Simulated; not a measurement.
# Mn, PBE: a self-consistent calculation at fixed positions

Program: an electronic-structure code (development build), plane waves with its own PAW datasets. The system is an isolated atom, molecule or cluster in a periodic box.

## Input

Lengths are in Å, energies in eV and positions fractional. Keys for the starting density, mixing and convergence are left out.

```yaml
crystal:
  lattice:
    - [6.463978, 0.0, 0.0]
    - [0.0, 6.616728, 0.0]
    - [0.0, 0.0, 5.87169]
  atoms:
    - { symbol: Mn, position: [0.885267, 0.123011, 0.538328] }
kpoints:
  mp_grid: { grid: [1, 1, 1], shift: [0.0, 0.0, 0.0] }
magnetization:
  spin_polarized: false
scf:
  occupations: { method: fermi_dirac }
  lower_state_search: "off"
hamiltonian:
  pseudopotentials: { kind: paw }
  xc: pbe
basis:
  ecutwfc: 420
```

## Result

- Free energy: -3891.1530 eV per cell, -3891.1530 eV per atom (its zero depends on the PAW datasets)
- Energy extrapolated to zero smearing: -3890.7503 eV per cell
- Valence electrons: 15
- k-points at the start of the run: 1
- Spin: not polarised

Electrons near each atom are the smooth valence density's integral over a sphere (radii in Å: Mn 1.40). The spheres may overlap, only waves up to 11 Å⁻¹ are summed, and the values aren't ionic charges.

| Atom | Electrons |
|---|---|
| Mn 1 | 13.63 |

Long-wave Fourier components of the smooth valence density, as its integral over the cell times exp(-iG·r), in electrons:

| h k l | d, Å | Re | Im |
|---|---|---|---|
| 0 1 0 | 6.617 | 9.71 | -9.48 |
| 1 0 0 | 6.464 | 10.1 | 8.91 |
| 0 0 1 | 5.872 | -12.8 | 3.15 |
| 1 1 0 | 4.624 | 12.4 | -0.65 |
| 1 -1 0 | 4.624 | 0.96 | 12.4 |
| 0 1 1 | 4.392 | -6.46 | 10.4 |
| 0 1 -1 | 4.392 | -10.5 | 6.20 |
| 1 0 1 | 4.346 | -10.8 | -5.62 |
| 1 0 -1 | 4.346 | -6.97 | -9.99 |
| 1 1 1 | 3.633 | -10.9 | 3.29 |
| 1 1 -1 | 3.633 | -11.2 | -2.14 |
| 1 -1 1 | 3.633 | -3.56 | -10.8 |
| 1 -1 -1 | 3.633 | 1.86 | -11.2 |
| 0 2 0 | 3.308 | 0.27 | -11.0 |

This state isn't known to be the ground state.
